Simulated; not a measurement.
# Ho3Au3Rb3, a composed functional: a self-consistent calculation at fixed positions

Program: an electronic-structure code (development build), plane waves with its own PAW datasets. The cell is a known structure type with other elements put in, at an estimated volume. It was generated, and needn't be a real material.

## Input

Lengths are in Å, energies in eV and positions fractional. Keys for the starting density, mixing and convergence are left out.

```yaml
crystal:
  lattice:
    - [8.311728, 0.0, 0.0]
    - [-4.155864, 7.198169, 0.0]
    - [0.0, 0.0, 4.003656]
  atoms:
    - { symbol: Ho, position: [0.585, 0.0, 0.5] }
    - { symbol: Ho, position: [0.415, 0.415, 0.5] }
    - { symbol: Ho, position: [0.0, 0.585, 0.5] }
    - { symbol: Au, position: [0.3333, 0.6667, 0.0] }
    - { symbol: Au, position: [0.6667, 0.3333, 0.0] }
    - { symbol: Rb, position: [0.245, 0.0, 0.0] }
    - { symbol: Rb, position: [0.755, 0.755, 0.0] }
    - { symbol: Rb, position: [0.0, 0.245, 0.0] }
    - { symbol: Au, position: [0.0, 0.0, 0.5] }
kpoints:
  mp_grid: { grid: [3, 3, 5], shift: [0.0, 0.0, 0.0] }
magnetization:
  spin_polarized: false
scf:
  occupations: { method: fermi_dirac }
  lower_state_search: standard
hamiltonian:
  pseudopotentials: { kind: paw }
  xc: { exchange: r2scan, correlation: pbe }
basis:
  ecutwfc: 500
```

## Result

- Free energy: -83293.6697 eV per cell, -9254.8522 eV per atom (its zero depends on the PAW datasets)
- Energy extrapolated to zero smearing: -83293.0234 eV per cell
- Valence electrons: 147
- k-points at the start of the run: 23 (the crystal's symmetry wasn't imposed)
- Spin: not polarised

Electrons near each atom are the smooth valence density's integral over a sphere (radii in Å: Ho 1.40, Au 1.40, Rb 1.40). The spheres may overlap, only waves up to 11 Å⁻¹ are summed, and the values aren't ionic charges.

| Atom | Electrons |
|---|---|
| Ho 1 | 18.86 |
| Ho 2 | 18.86 |
| Ho 3 | 18.86 |
| Au 4 | 17.90 |
| Au 5 | 17.90 |
| Rb 6 | 7.67 |
| Rb 7 | 7.67 |
| Rb 8 | 7.67 |
| Au 9 | 18.08 |

Long-wave Fourier components of the smooth valence density, as its integral over the cell times exp(-iG·r), in electrons:

| h k l | d, Å | Re | Im |
|---|---|---|---|
| 0 1 0 | 7.198 | -5.68 | 0.00 |
| 1 0 0 | 7.198 | -5.68 | 0.00 |
| 1 -1 0 | 7.198 | -5.71 | 0.00 |
| 1 1 0 | 4.156 | 18.8 | 19.6 |
| 1 -2 0 | 4.156 | 18.8 | 19.6 |
| 2 -1 0 | 4.156 | 18.8 | -19.6 |
| 0 0 1 | 4.004 | -16.6 | 0.00 |
| 0 2 0 | 3.599 | 24.6 | 0.00 |
| 2 0 0 | 3.599 | 24.6 | 0.00 |
| 2 -2 0 | 3.599 | 24.7 | 0.00 |
| 0 1 1 | 3.499 | -10.7 | 0.00 |
| 0 1 -1 | 3.499 | -10.7 | 0.00 |
| 1 0 1 | 3.499 | -10.7 | 0.00 |
| 1 0 -1 | 3.499 | -10.7 | 0.00 |

This state isn't known to be the ground state.
